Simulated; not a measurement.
# Cu2O2Sn2, r2SCAN +U: a self-consistent calculation at fixed positions

Program: an electronic-structure code (development build), plane waves with its own PAW datasets. The cell is a known structure type with other elements put in, then strained and with its atoms displaced. It was generated, and needn't be a real material.

## Input

Lengths are in Å, energies in eV and positions fractional. Keys for the starting density, mixing and convergence are left out.

```yaml
crystal:
  lattice:
    - [1.988497, 3.437117, -0.000798]
    - [-2.066641, 3.482234, 0.053872]
    - [-0.091328, 0.05119, 6.695899]
  atoms:
    - { symbol: Cu, position: [0.309477, 0.340577, 0.710465] }
    - { symbol: Cu, position: [0.672383, 0.697818, 0.17489] }
    - { symbol: O, position: [0.123814, 0.948922, 0.976266] }
    - { symbol: O, position: [0.000345, 0.008731, 0.504765] }
    - { symbol: Sn, position: [0.336504, 0.356787, 0.29066] }
    - { symbol: Sn, position: [0.692916, 0.685579, 0.818178] }
kpoints:
  mp_grid: { grid: [5, 5, 3], shift: [0.5, 0.5, 0.5] }
magnetization:
  spin_polarized: true
scf:
  occupations: { method: fermi_dirac }
hamiltonian:
  pseudopotentials: { kind: paw }
  xc: r2scan
  hubbard:
    projectors: all-electron-ortho-atomic
    sites: [{ species: Cu, l: d, u: 3.63, j: 0.47 }]
basis:
  ecutwfc: 500
```

## Result

- Free energy: -26468.9675 eV per cell, -4411.4946 eV per atom (its zero depends on the PAW datasets)
- Energy extrapolated to zero smearing: -26468.9247 eV per cell
- Valence electrons: 78
- k-points at the start of the run: 38
- Spin: collinear, with every site's spin moment under 0.01 μB

Electrons near each atom are the smooth valence density's integral over a sphere (radii in Å: Cu 1.40, O 0.95, Sn 1.40). The spheres may overlap, only waves up to 11 Å⁻¹ are summed, and the values aren't ionic charges.

| Atom | Electrons |
|---|---|
| Cu 1 | 18.65 |
| Cu 2 | 18.84 |
| O 3 | 5.48 |
| O 4 | 5.40 |
| Sn 5 | 12.17 |
| Sn 6 | 12.37 |

Long-wave Fourier components of the smooth valence density, as its integral over the cell times exp(-iG·r), in electrons:

| h k l | d, Å | Re | Im |
|---|---|---|---|
| 0 0 1 | 6.694 | 5.63 | 1.70 |
| 0 1 0 | 3.531 | -13.2 | 4.14 |
| 1 0 0 | 3.464 | -12.3 | -3.33 |
| 1 1 0 | 3.459 | -20.1 | 1.02 |
| 0 0 2 | 3.347 | -26.7 | -7.59 |
| 0 1 1 | 3.164 | 10.5 | 15.4 |
| 1 0 -1 | 3.096 | -14.8 | 8.08 |
| 1 1 1 | 3.091 | -12.9 | -15.2 |
| 0 1 -1 | 3.084 | -11.7 | 16.5 |
| 1 0 1 | 3.057 | 8.29 | 14.1 |
| 1 1 -1 | 3.054 | 3.43 | -12.5 |
| 0 1 2 | 2.468 | 23.8 | 7.64 |
| 1 0 -2 | 2.426 | 16.1 | -2.08 |
| 1 1 2 | 2.423 | 22.4 | -1.04 |

This state isn't known to be the ground state.
